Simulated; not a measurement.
# C2SH6, r2SCAN: a self-consistent calculation at fixed positions

Program: an electronic-structure code (development build), plane waves with its own PAW datasets. The system is an isolated atom, molecule or cluster in a periodic box.

## Input

Lengths are in Å, energies in eV and positions fractional. Keys for the starting density, mixing and convergence are left out.

```yaml
crystal:
  lattice:
    - [11.341473, 0.0, 0.0]
    - [0.0, 10.15942, 0.0]
    - [0.0, 0.0, 11.952682]
  atoms:
    - { symbol: C, position: [0.428535051, 0.518439371, 0.600507794] }
    - { symbol: S, position: [0.483712465, 0.612824217, 0.48256405] }
    - { symbol: C, position: [0.564623414, 0.478689668, 0.417220021] }
    - { symbol: H, position: [0.490494693, 0.444391353, 0.62210102] }
    - { symbol: H, position: [0.418953533, 0.580958512, 0.67091223] }
    - { symbol: H, position: [0.346822793, 0.473002812, 0.581101016] }
    - { symbol: H, position: [0.653177207, 0.478950258, 0.445584967] }
    - { symbol: H, position: [0.561512972, 0.489740513, 0.32908777] }
    - { symbol: H, position: [0.522184207, 0.387175783, 0.437687528] }
kpoints:
  mp_grid: { grid: [1, 1, 1], shift: [0.0, 0.0, 0.0] }
magnetization:
  spin_polarized: false
scf:
  occupations: { method: fixed }
  lower_state_search: "off"
hamiltonian:
  pseudopotentials: { kind: paw }
  xc: r2scan
basis:
  ecutwfc: 500
```

## Result

- Free energy: -1505.8400 eV per cell, -167.3156 eV per atom (its zero depends on the PAW datasets)
- Valence electrons: 20
- k-points at the start of the run: 1
- Spin: not polarised

Electrons near each atom are the smooth valence density's integral over a sphere (radii in Å: C 1.06, S 1.32, H 0.66). The spheres may overlap, only waves up to 11 Å⁻¹ are summed, and the values aren't ionic charges.

| Atom | Electrons |
|---|---|
| C 1 | 4.61 |
| S 2 | 5.68 |
| C 3 | 4.59 |
| H 4 | 0.92 |
| H 5 | 0.92 |
| H 6 | 0.92 |
| H 7 | 0.92 |
| H 8 | 0.92 |
| H 9 | 0.90 |

Long-wave Fourier components of the smooth valence density, as its integral over the cell times exp(-iG·r), in electrons:

| h k l | d, Å | Re | Im |
|---|---|---|---|
| 0 0 1 | 11.953 | -16.5 | 0.14 |
| 1 0 0 | 11.341 | -17.4 | -0.78 |
| 0 1 0 | 10.159 | -17.1 | 2.88 |
| 1 0 1 | 8.227 | 17.3 | 0.49 |
| 1 0 -1 | 8.227 | 11.4 | 0.51 |
| 0 1 1 | 7.741 | 13.4 | -2.90 |
| 0 1 -1 | 7.741 | 14.4 | -2.38 |
| 1 1 0 | 7.567 | 15.8 | -2.13 |
| 1 -1 0 | 7.567 | 13.8 | 3.31 |
| 1 1 1 | 6.394 | -15.2 | 2.23 |
| 1 1 -1 | 6.394 | -10.4 | 2.08 |
| 1 -1 1 | 6.394 | -14.5 | -2.68 |
| 1 -1 -1 | 6.394 | -7.97 | -3.04 |
| 0 0 2 | 5.976 | 8.51 | 0.35 |

This state isn't known to be the ground state.
